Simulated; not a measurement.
# Ca2Rh4, PBE: a self-consistent calculation at fixed positions

Program: an electronic-structure code (development build), plane waves with its own PAW datasets. The cell is a known structure type with other elements put in, then strained and with its atoms displaced. It was generated, and needn't be a real material.

## Input

Lengths are in Å, energies in eV and positions fractional. Keys for the starting density, mixing and convergence are left out.

```yaml
crystal:
  lattice:
    - [-0.021953, 3.573538, 3.576602]
    - [3.474778, 0.024731, 3.529917]
    - [3.496725, 3.548801, 0.002784]
  atoms:
    - { symbol: Ca, position: [0.998971, 0.992391, 0.004542] }
    - { symbol: Ca, position: [0.257129, 0.253198, 0.238086] }
    - { symbol: Rh, position: [0.632065, 0.627831, 0.614859] }
    - { symbol: Rh, position: [0.114564, 0.641258, 0.626713] }
    - { symbol: Rh, position: [0.620746, 0.62238, 0.13068] }
    - { symbol: Rh, position: [0.621613, 0.131682, 0.626559] }
kpoints:
  mp_grid: { grid: [5, 5, 5], shift: [0.5, 0.0, 0.5] }
magnetization:
  spin_polarized: false
scf:
  occupations: { method: fermi_dirac }
  lower_state_search: "off"
hamiltonian:
  pseudopotentials: { kind: paw }
  xc: pbe
basis:
  ecutwfc: 420
```

## Result

- Free energy: -29245.5526 eV per cell, -4874.2588 eV per atom (its zero depends on the PAW datasets)
- Energy extrapolated to zero smearing: -29245.4679 eV per cell
- Valence electrons: 88
- k-points at the start of the run: 63
- Spin: not polarised

Electrons near each atom are the smooth valence density's integral over a sphere (radii in Å: Ca 1.40, Rh 1.40). The spheres may overlap, only waves up to 11 Å⁻¹ are summed, and the values aren't ionic charges.

| Atom | Electrons |
|---|---|
| Ca 1 | 8.89 |
| Ca 2 | 8.89 |
| Rh 3 | 16.81 |
| Rh 4 | 16.79 |
| Rh 5 | 16.81 |
| Rh 6 | 16.83 |

Long-wave Fourier components of the smooth valence density, as the integral over the cell of the density times exp(-iG·r), in electrons:

| h k l | d, Å | Re | Im |
|---|---|---|---|
| 1 0 0 | 4.114 | -11.2 | 12.1 |
| 1 1 1 | 4.080 | -12.2 | -10.6 |
| 0 0 1 | 4.077 | -11.6 | 10.5 |
| 0 1 0 | 4.043 | -10.9 | 12.3 |
| 1 1 0 | 3.551 | 0.47 | 0.79 |
| 1 0 1 | 3.549 | -0.18 | -0.34 |
| 0 1 1 | 3.497 | 0.06 | -0.17 |
| 2 1 1 | 2.528 | 9.46 | 0.43 |
| 1 0 -1 | 2.507 | 9.31 | -2.36 |
| 0 1 -1 | 2.493 | 9.23 | -1.81 |
| 1 1 2 | 2.491 | 9.28 | -0.82 |
| 1 -1 0 | 2.490 | 9.45 | -2.53 |
| 1 2 1 | 2.476 | 9.15 | -0.02 |
| 2 1 0 | 2.154 | 15.0 | 14.7 |

This state isn't known to be the ground state.
